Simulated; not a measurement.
# Pd2O4Ag4, LDA: a self-consistent calculation at fixed positions

Program: an electronic-structure code (development build), plane waves with its own PAW datasets. The cell is a slab in vacuum. It was generated, and needn't be a real material.

## Input

Lengths are in Å, energies in eV and positions fractional. Keys for the starting density, mixing and convergence are left out.

```yaml
crystal:
  lattice:
    - [4.518568, 0.0, 0.0]
    - [2.285187, 5.176346, 0.0]
    - [0.0, 0.0, 21.63570353]
  atoms:
    - { symbol: Pd, position: [0.936727, 0.089517, 0.48680835] }
    - { symbol: Pd, position: [0.830142, 0.311128, 0.60713087] }
    - { symbol: O, position: [0.845104, 0.33826, 0.39850251] }
    - { symbol: O, position: [0.720877, 0.514136, 0.53236621] }
    - { symbol: O, position: [0.083074, 0.802344, 0.42663233] }
    - { symbol: O, position: [0.994001, 0.020667, 0.56988752] }
    - { symbol: Ag, position: [0.338712, 0.305043, 0.39286913] }
    - { symbol: Ag, position: [0.205998, 0.46037, 0.53387567] }
    - { symbol: Ag, position: [0.624831, 0.771266, 0.43036469] }
    - { symbol: Ag, position: [0.53334, 0.974825, 0.56416855] }
kpoints:
  mp_grid: { grid: [4, 4, 1], shift: [0.5, 0.5, 0.0] }
magnetization:
  spin_polarized: false
scf:
  occupations: { method: fermi_dirac, width: 0.0225 }
  lower_state_search: "off"
hamiltonian:
  pseudopotentials: { kind: paw }
  xc: lda
efield:
  axis: 3
  dipole_correction: true
basis:
  ecutwfc: 420
```

## Result

- Free energy: -45727.1014 eV per cell, -4572.7101 eV per atom (its zero depends on the PAW datasets)
- Energy extrapolated to zero smearing: -45727.0901 eV per cell
- Valence electrons: 136
- k-points at the start of the run: 8
- Spin: not polarised

Electrons near each atom are the smooth valence density's integral over a sphere (radii in Å: Pd 1.40, O 0.95, Ag 1.40). The spheres may overlap, only waves up to 11 Å⁻¹ are summed, and the values aren't ionic charges.

| Atom | Electrons |
|---|---|
| Pd 1 | 17.63 |
| Pd 2 | 17.98 |
| O 3 | 5.41 |
| O 4 | 5.55 |
| O 5 | 5.47 |
| O 6 | 5.85 |
| Ag 7 | 17.87 |
| Ag 8 | 18.08 |
| Ag 9 | 17.94 |
| Ag 10 | 18.06 |

Long-wave Fourier components of the smooth valence density, as its integral over the cell times exp(-iG·r), in electrons:

| h k l | d, Å | Re | Im |
|---|---|---|---|
| 0 0 1 | 21.636 | -121 | -1.24 |
| 0 0 2 | 10.818 | 80.5 | 0.65 |
| 0 0 3 | 7.212 | -31.3 | 2.67 |
| 0 0 4 | 5.409 | -10.3 | -8.21 |
| 0 1 0 | 5.176 | 3.01 | -22.7 |
| 0 1 1 | 5.034 | 0.78 | 20.2 |
| 0 1 -1 | 5.034 | -9.18 | 14.3 |
| 0 1 2 | 4.669 | -2.66 | -8.52 |
| 0 1 -2 | 4.669 | 16.2 | 0.10 |
| 0 0 5 | 4.327 | 33.0 | 14.2 |
| 0 1 3 | 4.205 | 4.35 | -5.78 |
| 0 1 -3 | 4.205 | -21.0 | -12.0 |
| 1 1 0 | 4.149 | -9.83 | -3.43 |
| 1 0 0 | 4.134 | 1.86 | 11.0 |

This state isn't known to be the ground state.
